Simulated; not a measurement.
# Cd2F8Cu2, PBE: a self-consistent calculation at fixed positions

Program: an electronic-structure code (development build), plane waves with its own PAW datasets. The cell is a crystal's, with a point defect. It was generated, and needn't be a real material.

## Input

Lengths are in Å, energies in eV and positions fractional. Keys for the starting density, mixing and convergence are left out.

```yaml
crystal:
  lattice:
    - [0.189075, 5.390797, -0.065341]
    - [5.259798, 0.189075, -0.044997]
    - [2.768016, 2.853217, -4.977882]
  atoms:
    - { symbol: Cd, position: [0.166141, 0.250801, 0.537164] }
    - { symbol: Cd, position: [0.763772, 0.776835, 0.474383] }
    - { symbol: F, position: [0.482217, 0.013115, 0.026291] }
    - { symbol: Cu, position: [0.99557, 0.475036, 0.005993] }
    - { symbol: F, position: [0.807031, 0.290969, 0.769537] }
    - { symbol: F, position: [0.273847, 0.440457, 0.777474] }
    - { symbol: Cu, position: [0.415994, 0.946069, 0.737199] }
    - { symbol: F, position: [0.947603, 0.818262, 0.743408] }
    - { symbol: F, position: [0.674493, 0.545965, 0.235922] }
    - { symbol: F, position: [0.15915, 0.670697, 0.276597] }
    - { symbol: F, position: [0.058187, 0.173384, 0.242157] }
    - { symbol: F, position: [0.569387, 0.098326, 0.245113] }
kpoints:
  mp_grid: { grid: [4, 4, 4], shift: [0.5, 0.5, 0.0] }
magnetization:
  spin_polarized: false
scf:
  occupations: { method: fermi_dirac }
  lower_state_search: "off"
hamiltonian:
  pseudopotentials: { kind: paw }
  xc: pbe
basis:
  ecutwfc: 420
```

## Result

- Free energy: -36214.8394 eV per cell, -3017.9033 eV per atom (its zero depends on the PAW datasets)
- Energy extrapolated to zero smearing: -36214.7382 eV per cell
- Valence electrons: 134
- k-points at the start of the run: 32
- Spin: not polarised

Electrons near each atom are the smooth valence density's integral over a sphere (radii in Å: Cd 1.40, F 0.96, Cu 1.40). The spheres may overlap, only waves up to 11 Å⁻¹ are summed, and the values aren't ionic charges.

| Atom | Electrons |
|---|---|
| Cd 1 | 19.13 |
| Cd 2 | 18.79 |
| F 3 | 6.53 |
| Cu 4 | 20.57 |
| F 5 | 6.74 |
| F 6 | 6.86 |
| Cu 7 | 18.35 |
| F 8 | 6.70 |
| F 9 | 6.69 |
| F 10 | 6.72 |
| F 11 | 6.77 |
| F 12 | 6.62 |

Long-wave Fourier components of the smooth valence density, as its integral over the cell times exp(-iG·r), in electrons:

| h k l | d, Å | Re | Im |
|---|---|---|---|
| 0 0 1 | 4.921 | -9.62 | 9.82 |
| 1 0 1 | 4.769 | 14.5 | -6.61 |
| 1 0 0 | 4.673 | 13.5 | -4.03 |
| 0 1 1 | 4.663 | -13.8 | 4.94 |
| 0 1 0 | 4.601 | 2.50 | -2.35 |
| 1 1 1 | 3.897 | 11.6 | -6.62 |
| 1 -1 0 | 3.631 | -10.8 | 6.27 |
| 1 1 2 | 3.100 | -48.2 | 6.52 |
| 1 1 0 | 3.012 | -48.4 | -10.9 |
| 1 -1 1 | 2.929 | -42.9 | -13.9 |
| 1 -1 -1 | 2.915 | -39.4 | 2.59 |
| 1 0 2 | 2.831 | 14.0 | 7.73 |
| 0 1 2 | 2.803 | -24.5 | -7.50 |
| 1 0 -1 | 2.771 | -8.94 | 4.35 |

This state isn't known to be the ground state.
